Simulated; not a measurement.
# OH2, PBE: a self-consistent calculation at fixed positions

Program: an electronic-structure code (development build), plane waves with its own PAW datasets. The system is an isolated atom, molecule or cluster in a periodic box.

## Input

Lengths are in Å, energies in eV and positions fractional. Keys for the starting density, mixing and convergence are left out.

```yaml
crystal:
  lattice:
    - [8.412505, 0.0, 0.0]
    - [0.0, 8.995508, 0.0]
    - [0.0, 0.0, 8.300169]
  atoms:
    - { symbol: O, position: [0.536777897, 0.487800123, 0.538222929] }
    - { symbol: H, position: [0.544389251, 0.573917596, 0.461777071] }
    - { symbol: H, position: [0.455610749, 0.426082404, 0.496982296] }
kpoints:
  mp_grid: { grid: [1, 1, 1], shift: [0.0, 0.0, 0.0] }
magnetization:
  spin_polarized: false
scf:
  occupations: { method: fermi_dirac, width: 0.0164 }
  lower_state_search: "off"
hamiltonian:
  pseudopotentials: { kind: paw }
  xc: pbe
basis:
  ecutwfc: 420
```

## Result

- Free energy: -599.1811 eV per cell, -199.7270 eV per atom (its zero depends on the PAW datasets)
- Energy extrapolated to zero smearing: -599.1811 eV per cell
- Valence electrons: 8
- k-points at the start of the run: 1
- Spin: not polarised

Electrons near each atom are the smooth valence density's integral over a sphere (radii in Å: O 0.95, H 0.66). The spheres may overlap, only waves up to 11 Å⁻¹ are summed, and the values aren't ionic charges.

| Atom | Electrons |
|---|---|
| O 1 | 5.94 |
| H 2 | 0.96 |
| H 3 | 1.11 |

Long-wave Fourier components of the smooth valence density, as its integral over the cell times exp(-iG·r), in electrons:

| h k l | d, Å | Re | Im |
|---|---|---|---|
| 0 1 0 | 8.995 | -7.51 | -0.48 |
| 1 0 0 | 8.412 | -7.38 | 1.44 |
| 0 0 1 | 8.300 | -7.38 | 1.33 |
| 1 1 0 | 6.144 | 6.94 | -0.93 |
| 1 -1 0 | 6.144 | 6.93 | -1.82 |
| 0 1 1 | 6.100 | 7.08 | -0.83 |
| 0 1 -1 | 6.100 | 6.80 | 1.74 |
| 1 0 1 | 5.908 | 6.54 | -2.56 |
| 1 0 -1 | 5.908 | 7.09 | -0.10 |
| 1 1 1 | 4.938 | -6.28 | 2.08 |
| 1 1 -1 | 4.938 | -6.55 | -0.38 |
| 1 -1 1 | 4.938 | -6.02 | 2.83 |
| 1 -1 -1 | 4.938 | -6.81 | 0.53 |
| 0 2 0 | 4.498 | 6.26 | 0.85 |

This state isn't known to be the ground state.
